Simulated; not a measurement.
# Pd2In, PBE: a self-consistent calculation at fixed positions

Program: an electronic-structure code (development build), plane waves with its own PAW datasets. The cell is a crystal's, with a point defect. It was generated, and needn't be a real material.

## Input

Lengths are in Å, energies in eV and positions fractional. Keys for the starting density, mixing and convergence are left out.

```yaml
crystal:
  lattice:
    - [0.008936, 3.215052, 3.444154]
    - [3.185093, 0.182854, 3.270235]
    - [3.346718, 3.202758, 0.02123]
  atoms:
    - { symbol: Pd, position: [0.26388, 0.213612, 0.203026] }
    - { symbol: Pd, position: [0.71976, 0.768613, 0.76009] }
    - { symbol: In, position: [0.978361, 0.997591, 0.015932] }
kpoints:
  mp_grid: { grid: [5, 5, 5], shift: [0.0, 0.0, 0.0] }
magnetization:
  spin_polarized: false
scf:
  occupations: { method: fermi_dirac }
  lower_state_search: "off"
hamiltonian:
  pseudopotentials: { kind: paw }
  xc: pbe
basis:
  ecutwfc: 420
```

## Result

- Free energy: -19543.9221 eV per cell, -6514.6407 eV per atom (its zero depends on the PAW datasets)
- Energy extrapolated to zero smearing: -19543.8978 eV per cell
- Valence electrons: 49
- k-points at the start of the run: 63
- Spin: not polarised

Electrons near each atom are the smooth valence density's integral over a sphere (radii in Å: Pd 1.40, In 1.40). The spheres may overlap, only waves up to 11 Å⁻¹ are summed, and the values aren't ionic charges.

| Atom | Electrons |
|---|---|
| Pd 1 | 17.13 |
| Pd 2 | 17.11 |
| In 3 | 11.51 |

Long-wave Fourier components of the smooth valence density, as its integral over the cell times exp(-iG·r), in electrons:

| h k l | d, Å | Re | Im |
|---|---|---|---|
| 1 1 1 | 3.825 | 3.31 | -0.83 |
| 1 0 0 | 3.797 | 5.10 | 1.02 |
| 0 0 1 | 3.783 | 13.7 | -0.33 |
| 0 1 0 | 3.539 | 13.0 | 0.38 |
| 1 1 0 | 3.339 | -16.9 | -1.45 |
| 0 1 1 | 3.255 | -14.8 | -4.68 |
| 1 0 1 | 3.110 | -15.8 | -3.71 |
| 1 0 -1 | 2.390 | 23.6 | 0.25 |
| 2 1 1 | 2.350 | 23.4 | 6.05 |
| 1 1 2 | 2.314 | 21.5 | 5.27 |
| 1 2 1 | 2.276 | 21.4 | 4.89 |
| 0 1 -1 | 2.208 | 22.5 | -0.39 |
| 1 -1 0 | 2.189 | 21.4 | 0.57 |
| 2 1 0 | 2.049 | 6.26 | 1.64 |

This state isn't known to be the ground state.
